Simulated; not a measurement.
# NS2Cl6Sb, PBE: a self-consistent calculation at fixed positions

Program: an electronic-structure code (development build), plane waves with its own PAW datasets. The cell matches entry 4344270 of the Crystallography Open Database, at 1.027 times its volume per atom.

## Input

Lengths are in Å, energies in eV and positions fractional. Keys for the starting density, mixing and convergence are left out.

```yaml
crystal:
  lattice:
    - [0.0, 0.0, 7.13223]
    - [4.690425, -4.023103, 3.566115]
    - [4.690425, 4.023103, -3.566115]
  atoms:
    - { symbol: "N", position: [0.0, 0.5, 0.5] }
    - { symbol: S, position: [0.1834, 0.3166, 0.6834] }
    - { symbol: S, position: [0.8166, 0.6834, 0.3166] }
    - { symbol: Cl, position: [0.2947, 0.7053, 0.2947] }
    - { symbol: Cl, position: [0.7053, 0.2947, 0.7053] }
    - { symbol: Sb, position: [0.0, 0.0, 0.0] }
    - { symbol: Cl, position: [0.2389, 0.1778, 0.1778] }
    - { symbol: Cl, position: [0.2389, 0.8222, 0.8222] }
    - { symbol: Cl, position: [0.7611, 0.1778, 0.1778] }
    - { symbol: Cl, position: [0.7611, 0.8222, 0.8222] }
kpoints:
  mp_grid: { grid: [4, 3, 3], shift: [0.0, 0.5, 0.5] }
magnetization:
  spin_polarized: false
scf:
  occupations: { method: cold, width: 0.1729 }
  lower_state_search: "off"
hamiltonian:
  pseudopotentials: { kind: paw }
  xc: pbe
basis:
  ecutwfc: 420
```

## Result

- Free energy: -15152.7507 eV per cell, -1515.2751 eV per atom (its zero depends on the PAW datasets)
- Energy extrapolated to zero smearing: -15152.7507 eV per cell
- Valence electrons: 74
- k-points at the start of the run: 14
- Spin: not polarised

Electrons near each atom are the smooth valence density's integral over a sphere (radii in Å: N 1.02, S 1.32, Cl 1.28, Sb 1.40). The spheres may overlap, only waves up to 11 Å⁻¹ are summed, and the values aren't ionic charges.

| Atom | Electrons |
|---|---|
| N 1 | 5.49 |
| S 2 | 5.90 |
| S 3 | 5.90 |
| Cl 4 | 6.21 |
| Cl 5 | 6.21 |
| Sb 6 | 13.25 |
| Cl 7 | 6.21 |
| Cl 8 | 6.21 |
| Cl 9 | 6.21 |
| Cl 10 | 6.21 |

Long-wave Fourier components of the smooth valence density, as its integral over the cell times exp(-iG·r), in electrons:

| h k l | d, Å | Re | Im |
|---|---|---|---|
| 0 0 1 | 6.107 | 11.5 | 0.00 |
| 0 1 0 | 6.107 | 11.5 | 0.00 |
| 1 0 -1 | 5.678 | 11.1 | 0.00 |
| 1 1 0 | 5.678 | 11.1 | 0.00 |
| 1 0 0 | 5.337 | 18.4 | 0.00 |
| 1 1 -1 | 5.337 | 18.4 | 0.00 |
| 0 1 1 | 4.690 | 21.1 | 0.00 |
| 0 1 -1 | 4.023 | 20.4 | 0.00 |
| 2 1 -1 | 3.566 | 11.1 | 0.00 |
| 1 0 -2 | 3.523 | 12.8 | 0.00 |
| 1 1 1 | 3.523 | 12.8 | 0.00 |
| 1 2 0 | 3.523 | 12.8 | 0.00 |
| 1 -1 -1 | 3.523 | 12.8 | 0.00 |
| 1 0 1 | 3.283 | 3.24 | 0.00 |

This state isn't known to be the ground state.
